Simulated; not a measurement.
# Bi4Br4S4, r2SCAN: a self-consistent calculation at fixed positions

Program: an electronic-structure code (development build), plane waves with its own PAW datasets. The cell is a known structure type with other elements put in, at an estimated volume, with no exact symmetry. It was generated, and needn't be a real material.

## Input

Lengths are in Å, energies in eV and positions fractional. Keys for the starting density, mixing and convergence are left out.

```yaml
crystal:
  lattice:
    - [8.4892602, -0.0135223, -0.08118426]
    - [-0.0065618, 4.03009823, 0.0218969]
    - [-0.09870965, 0.05486034, 10.4021613]
  atoms:
    - { symbol: Bi, position: [0.864231, 0.27845, 0.371107] }
    - { symbol: Bi, position: [0.62214, 0.74965, 0.8687] }
    - { symbol: Bi, position: [0.371355, 0.218558, 0.127723] }
    - { symbol: Bi, position: [0.124389, 0.739136, 0.63228] }
    - { symbol: Br, position: [0.00107, 0.766275, 0.178378] }
    - { symbol: Br, position: [0.484512, 0.267733, 0.663422] }
    - { symbol: Br, position: [0.497167, 0.724471, 0.331791] }
    - { symbol: Br, position: [0.981717, 0.193319, 0.833662] }
    - { symbol: S, position: [0.168614, 0.256102, 0.454315] }
    - { symbol: S, position: [0.351957, 0.773513, 0.940745] }
    - { symbol: S, position: [0.669934, 0.249635, 0.043008] }
    - { symbol: S, position: [0.821416, 0.768731, 0.555192] }
kpoints:
  mp_grid: { grid: [2, 5, 2], shift: [0.0, 0.0, 0.0] }
magnetization:
  spin_polarized: false
scf:
  occupations: { method: fermi_dirac, width: 0.018 }
  lower_state_search: "off"
hamiltonian:
  pseudopotentials: { kind: paw }
  xc: r2scan
basis:
  ecutwfc: 500
```

## Result

- Free energy: -64445.9098 eV per cell, -5370.4925 eV per atom (its zero depends on the PAW datasets)
- Energy extrapolated to zero smearing: -64445.9098 eV per cell
- Valence electrons: 112
- k-points at the start of the run: 12
- Spin: not polarised

Electrons near each atom are the smooth valence density's integral over a sphere (radii in Å: Bi 1.40, Br 1.40, S 1.32). The spheres may overlap, only waves up to 11 Å⁻¹ are summed, and the values aren't ionic charges.

| Atom | Electrons |
|---|---|
| Bi 1 | 12.54 |
| Bi 2 | 12.67 |
| Bi 3 | 12.54 |
| Bi 4 | 12.56 |
| Br 5 | 6.03 |
| Br 6 | 6.03 |
| Br 7 | 6.02 |
| Br 8 | 6.03 |
| S 9 | 5.21 |
| S 10 | 5.35 |
| S 11 | 5.24 |
| S 12 | 5.20 |

Long-wave Fourier components of the smooth valence density, as its integral over the cell times exp(-iG·r), in electrons:

| h k l | d, Å | Re | Im |
|---|---|---|---|
| 0 0 1 | 10.400 | -0.36 | 0.99 |
| 1 0 0 | 8.488 | -1.40 | 0.82 |
| 1 0 -1 | 6.638 | -22.4 | 0.52 |
| 1 0 1 | 6.516 | -22.1 | -0.18 |
| 0 0 2 | 5.200 | 0.71 | 0.63 |
| 1 0 -2 | 4.472 | 21.5 | 1.47 |
| 1 0 2 | 4.397 | -23.9 | -0.50 |
| 2 0 0 | 4.244 | 8.83 | 2.07 |
| 0 1 0 | 4.030 | 1.13 | 0.50 |
| 2 0 -1 | 3.956 | -21.6 | -0.52 |
| 2 0 1 | 3.904 | 24.6 | 1.73 |
| 0 1 1 | 3.771 | -13.7 | 0.75 |
| 0 1 -1 | 3.744 | 22.7 | -0.84 |
| 1 -1 0 | 3.645 | -0.37 | -1.69 |

This state isn't known to be the ground state.
